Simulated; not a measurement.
# Ge2Ru2Yb, PBE: a self-consistent calculation at fixed positions

Program: an electronic-structure code (development build), plane waves with its own PAW datasets. The cell is strained, with displaced atoms. It was generated, and needn't be a real material.

## Input

Lengths are in Å, energies in eV and positions fractional. Keys for the starting density, mixing and convergence are left out.

```yaml
crystal:
  lattice:
    - [-0.008173, 4.127462, -0.018278]
    - [4.124867, -0.008173, 0.013601]
    - [2.04255, 2.080873, -4.810667]
  atoms:
    - { symbol: Ge, position: [0.387586, 0.368309, 0.228063] }
    - { symbol: Ge, position: [0.61055, 0.596403, 0.81506] }
    - { symbol: Ru, position: [0.809716, 0.264569, 0.436202] }
    - { symbol: Ru, position: [0.36596, 0.805102, 0.451646] }
    - { symbol: Yb, position: [0.948366, 0.959097, 0.028134] }
kpoints:
  mp_grid: { grid: [5, 5, 4], shift: [0.0, 0.0, 0.5] }
magnetization:
  spin_polarized: false
scf:
  occupations: { method: fermi_dirac }
  lower_state_search: "off"
hamiltonian:
  pseudopotentials: { kind: paw }
  xc: pbe
basis:
  ecutwfc: 420
```

## Result

- Free energy: -34140.5835 eV per cell, -6828.1167 eV per atom (its zero depends on the PAW datasets)
- Energy extrapolated to zero smearing: -34140.4897 eV per cell
- Valence electrons: 84
- k-points at the start of the run: 50
- Spin: not polarised

Electrons near each atom are the smooth valence density's integral over a sphere (radii in Å: Ge 1.40, Ru 1.40, Yb 1.40). The spheres may overlap, only waves up to 11 Å⁻¹ are summed, and the values aren't ionic charges.

| Atom | Electrons |
|---|---|
| Ge 1 | 14.50 |
| Ge 2 | 13.54 |
| Ru 3 | 15.50 |
| Ru 4 | 15.53 |
| Yb 5 | 22.29 |

Long-wave Fourier components of the smooth valence density, as its integral over the cell times exp(-iG·r), in electrons:

| h k l | d, Å | Re | Im |
|---|---|---|---|
| 0 0 1 | 4.808 | 1.79 | -13.5 |
| 1 0 1 | 3.805 | 5.57 | 4.06 |
| 0 1 0 | 3.800 | 4.49 | 2.27 |
| 0 1 1 | 3.782 | -3.76 | 1.39 |
| 1 0 0 | 3.781 | -2.53 | 7.99 |
| 1 -1 0 | 2.923 | 17.3 | 5.31 |
| 1 1 1 | 2.912 | 17.6 | 13.3 |
| 1 0 2 | 2.542 | 15.7 | -2.52 |
| 0 1 -1 | 2.539 | 19.4 | 8.68 |
| 0 1 2 | 2.523 | 22.9 | -0.50 |
| 1 0 -1 | 2.521 | 21.1 | 6.38 |
| 1 -1 1 | 2.510 | 34.7 | -2.32 |
| 1 1 2 | 2.493 | 35.3 | 1.26 |
| 1 1 0 | 2.489 | 25.5 | -2.31 |

This state isn't known to be the ground state.
